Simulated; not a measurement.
# LaSnCu2S4, PBE0: a self-consistent calculation at fixed positions

Program: an electronic-structure code (development build), plane waves with its own PAW datasets. The cell is a known structure type with other elements put in, at an estimated volume. It was generated, and needn't be a real material.

## Input

Lengths are in Å, energies in eV and positions fractional. Keys for the starting density, mixing and convergence are left out.

```yaml
crystal:
  lattice:
    - [-3.490318, 3.975153, 3.356622]
    - [3.490318, -3.975153, 3.356622]
    - [3.490318, 3.975153, -3.356622]
  atoms:
    - { symbol: La, position: [0.0, 0.0, 0.0] }
    - { symbol: Sn, position: [0.5, 0.0, 0.5] }
    - { symbol: Cu, position: [0.2041, 0.5, 0.7041] }
    - { symbol: Cu, position: [0.7959, 0.5, 0.2959] }
    - { symbol: S, position: [0.5335, 0.3959, 0.5262] }
    - { symbol: S, position: [0.8697, 0.0073, 0.4738] }
    - { symbol: S, position: [0.4665, 0.9927, 0.8624] }
    - { symbol: S, position: [0.1303, 0.6041, 0.1376] }
kpoints:
  mp_grid: { grid: [2, 2, 2], shift: [0, 0, 0] }
magnetization:
  spin_polarized: false
scf:
  occupations: { method: gaussian, width: 0.0108 }
hamiltonian:
  pseudopotentials: { kind: paw }
  xc: pbe0
basis:
  ecutwfc: 420
```

## Result

The hybrid ran on the mesh above. Its free energy and density were then corrected to a 4×4×4 mesh, by adding the change that a PBE run showed between the two meshes.

- Free energy: -29145.8255 eV per cell, -3643.2282 eV per atom (its zero depends on the PAW datasets)
- Valence electrons: 87
- k-points at the start of the run: 5
- Spin: not polarised

Electrons near each atom are the smooth valence density's integral over a sphere (radii in Å: La 1.40, Sn 1.40, Cu 1.40, S 1.32). The spheres may overlap, only waves up to 11 Å⁻¹ are summed, and the values aren't ionic charges.

| Atom | Electrons |
|---|---|
| La 1 | 7.97 |
| Sn 2 | 12.59 |
| Cu 3 | 18.26 |
| Cu 4 | 18.26 |
| S 5 | 5.39 |
| S 6 | 5.39 |
| S 7 | 5.39 |
| S 8 | 5.39 |

Long-wave Fourier components of the smooth valence density, as its integral over the cell times exp(-iG·r), in electrons:

| h k l | d, Å | Re | Im |
|---|---|---|---|
| 0 0 1 | 5.246 | -16.9 | 0.00 |
| 1 -1 0 | 5.246 | -16.9 | 0.00 |
| 0 1 -1 | 5.129 | 3.16 | 0.00 |
| 1 0 0 | 5.129 | 3.16 | 0.00 |
| 0 1 0 | 4.839 | -14.4 | 0.00 |
| 1 0 -1 | 4.839 | -14.4 | 0.00 |
| 1 -1 1 | 3.975 | -19.4 | 0.00 |
| 1 -1 -1 | 3.490 | 34.9 | 0.00 |
| 1 1 -1 | 3.357 | 33.9 | 0.00 |
| 1 0 1 | 3.072 | 36.4 | -8.48 |
| 2 -1 0 | 3.072 | 36.4 | 8.48 |
| 0 1 -2 | 3.072 | 36.4 | -8.48 |
| 1 -2 1 | 3.072 | 36.4 | -8.48 |
| 0 1 1 | 2.886 | 5.14 | 5.36 |

This state isn't known to be the ground state.
